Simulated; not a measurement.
# Li2V4O8, revPBE: a self-consistent calculation at fixed positions

Program: an electronic-structure code (development build), plane waves with its own PAW datasets. The cell is a known structure type with other elements put in, at an estimated volume. It was generated, and needn't be a real material.

## Input

Lengths are in Å, energies in eV and positions fractional. Keys for the starting density, mixing and convergence are left out.

```yaml
crystal:
  lattice:
    - [0.0, 4.076983, 4.076983]
    - [4.076983, 0.0, 4.076983]
    - [4.076983, 4.076983, 0.0]
  atoms:
    - { symbol: Li, position: [0.125, 0.125, 0.125] }
    - { symbol: Li, position: [0.875, 0.875, 0.875] }
    - { symbol: V, position: [0.5, 0.5, 0.5] }
    - { symbol: V, position: [0.0, 0.5, 0.5] }
    - { symbol: V, position: [0.5, 0.5, 0.0] }
    - { symbol: V, position: [0.5, 0.0, 0.5] }
    - { symbol: O, position: [0.261, 0.261, 0.261] }
    - { symbol: O, position: [0.283, 0.739, 0.739] }
    - { symbol: O, position: [0.261, 0.261, 0.717] }
    - { symbol: O, position: [0.739, 0.283, 0.739] }
    - { symbol: O, position: [0.717, 0.261, 0.261] }
    - { symbol: O, position: [0.739, 0.739, 0.739] }
    - { symbol: O, position: [0.261, 0.717, 0.261] }
    - { symbol: O, position: [0.739, 0.739, 0.283] }
kpoints:
  mp_grid: { grid: [4, 4, 4], shift: [0.0, 0.0, 0.0] }
magnetization:
  spin_polarized: false
scf:
  occupations: { method: fermi_dirac, width: 0.0141 }
  lower_state_search: "off"
hamiltonian:
  pseudopotentials: { kind: paw }
  xc: revpbe
basis:
  ecutwfc: 420
```

## Result

- Free energy: -16633.9072 eV per cell, -1188.1362 eV per atom (its zero depends on the PAW datasets)
- Energy extrapolated to zero smearing: -16633.9012 eV per cell
- Valence electrons: 106
- k-points at the start of the run: 8
- Spin: not polarised

Electrons near each atom are the smooth valence density's integral over a sphere (radii in Å: Li 1.40, V 1.40, O 0.95). The spheres may overlap, only waves up to 11 Å⁻¹ are summed, and the values aren't ionic charges.

| Atom | Electrons |
|---|---|
| Li 1 | 3.80 |
| Li 2 | 3.80 |
| V 3 | 13.36 |
| V 4 | 13.36 |
| V 5 | 13.36 |
| V 6 | 13.36 |
| O 7 | 5.78 |
| O 8 | 5.78 |
| O 9 | 5.78 |
| O 10 | 5.78 |
| O 11 | 5.78 |
| O 12 | 5.78 |
| O 13 | 5.78 |
| O 14 | 5.78 |

Long-wave Fourier components of the smooth valence density, as its integral over the cell times exp(-iG·r), in electrons:

| h k l | d, Å | Re | Im |
|---|---|---|---|
| 0 0 1 | 4.708 | -22.0 | 0.00 |
| 0 1 0 | 4.708 | -22.0 | 0.00 |
| 1 0 0 | 4.708 | -22.0 | 0.00 |
| 1 1 1 | 4.708 | 22.0 | 0.00 |
| 0 1 -1 | 2.883 | 4.29 | 0.00 |
| 1 0 -1 | 2.883 | 4.29 | 0.00 |
| 1 1 2 | 2.883 | -4.29 | 0.00 |
| 1 2 1 | 2.883 | -4.29 | 0.00 |
| 1 -1 0 | 2.883 | 4.29 | 0.00 |
| 2 1 1 | 2.883 | -4.29 | 0.00 |
| 0 1 2 | 2.458 | -15.4 | 0.00 |
| 0 2 1 | 2.458 | -15.4 | 0.00 |
| 1 0 2 | 2.458 | -15.4 | 0.00 |
| 1 1 -1 | 2.458 | 15.4 | 0.00 |

This state isn't known to be the ground state.
